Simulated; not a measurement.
# PrCd2Si2, PBEsol: a self-consistent calculation at fixed positions

Program: an electronic-structure code (development build), plane waves with its own PAW datasets. The cell is a known structure type with other elements put in, at an estimated volume. It was generated, and needn't be a real material.

## Input

Lengths are in Å, energies in eV and positions fractional. Keys for the starting density, mixing and convergence are left out.

```yaml
crystal:
  lattice:
    - [0.0, 4.32448, 0.0]
    - [4.32448, 0.0, 0.0]
    - [2.16224, 2.16224, -5.452827]
  atoms:
    - { symbol: Pr, position: [0.0, 0.0, 0.0] }
    - { symbol: Cd, position: [0.75, 0.25, 0.5] }
    - { symbol: Cd, position: [0.25, 0.75, 0.5] }
    - { symbol: Si, position: [0.378, 0.378, 0.244] }
    - { symbol: Si, position: [0.622, 0.622, 0.756] }
kpoints:
  mp_grid: { grid: [5, 5, 4], shift: [0.0, 0.0, 0.5] }
magnetization:
  spin_polarized: false
scf:
  occupations: { method: fermi_dirac }
  lower_state_search: "off"
hamiltonian:
  pseudopotentials: { kind: paw }
  xc: pbesol
basis:
  ecutwfc: 420
```

## Result

- Free energy: -24453.0340 eV per cell, -4890.6068 eV per atom (its zero depends on the PAW datasets)
- Energy extrapolated to zero smearing: -24452.7914 eV per cell
- Valence electrons: 61
- k-points at the start of the run: 30
- Spin: not polarised

Electrons near each atom are the smooth valence density's integral over a sphere (radii in Å: Pr 1.40, Cd 1.40, Si 1.40). The spheres may overlap, only waves up to 11 Å⁻¹ are summed, and the values aren't ionic charges.

| Atom | Electrons |
|---|---|
| Pr 1 | 10.39 |
| Cd 2 | 19.06 |
| Cd 3 | 19.06 |
| Si 4 | 3.38 |
| Si 5 | 3.38 |

Long-wave Fourier components of the smooth valence density, as its integral over the cell times exp(-iG·r), in electrons:

| h k l | d, Å | Re | Im |
|---|---|---|---|
| 0 0 1 | 5.453 | -25.0 | 0.00 |
| 0 1 0 | 4.020 | 4.93 | 0.00 |
| 0 1 1 | 4.020 | 4.93 | 0.00 |
| 1 0 0 | 4.020 | 4.93 | 0.00 |
| 1 0 1 | 4.020 | 4.93 | 0.00 |
| 1 1 1 | 3.058 | -19.3 | 0.00 |
| 1 -1 0 | 3.058 | -19.3 | 0.00 |
| 0 1 2 | 2.783 | 6.11 | 0.00 |
| 0 1 -1 | 2.783 | 6.11 | 0.00 |
| 1 0 2 | 2.783 | 6.11 | 0.00 |
| 1 0 -1 | 2.783 | 6.11 | 0.00 |
| 0 0 2 | 2.726 | 28.3 | 0.00 |
| 1 1 0 | 2.667 | 29.3 | 0.00 |
| 1 1 2 | 2.667 | 29.3 | 0.00 |

This state isn't known to be the ground state.
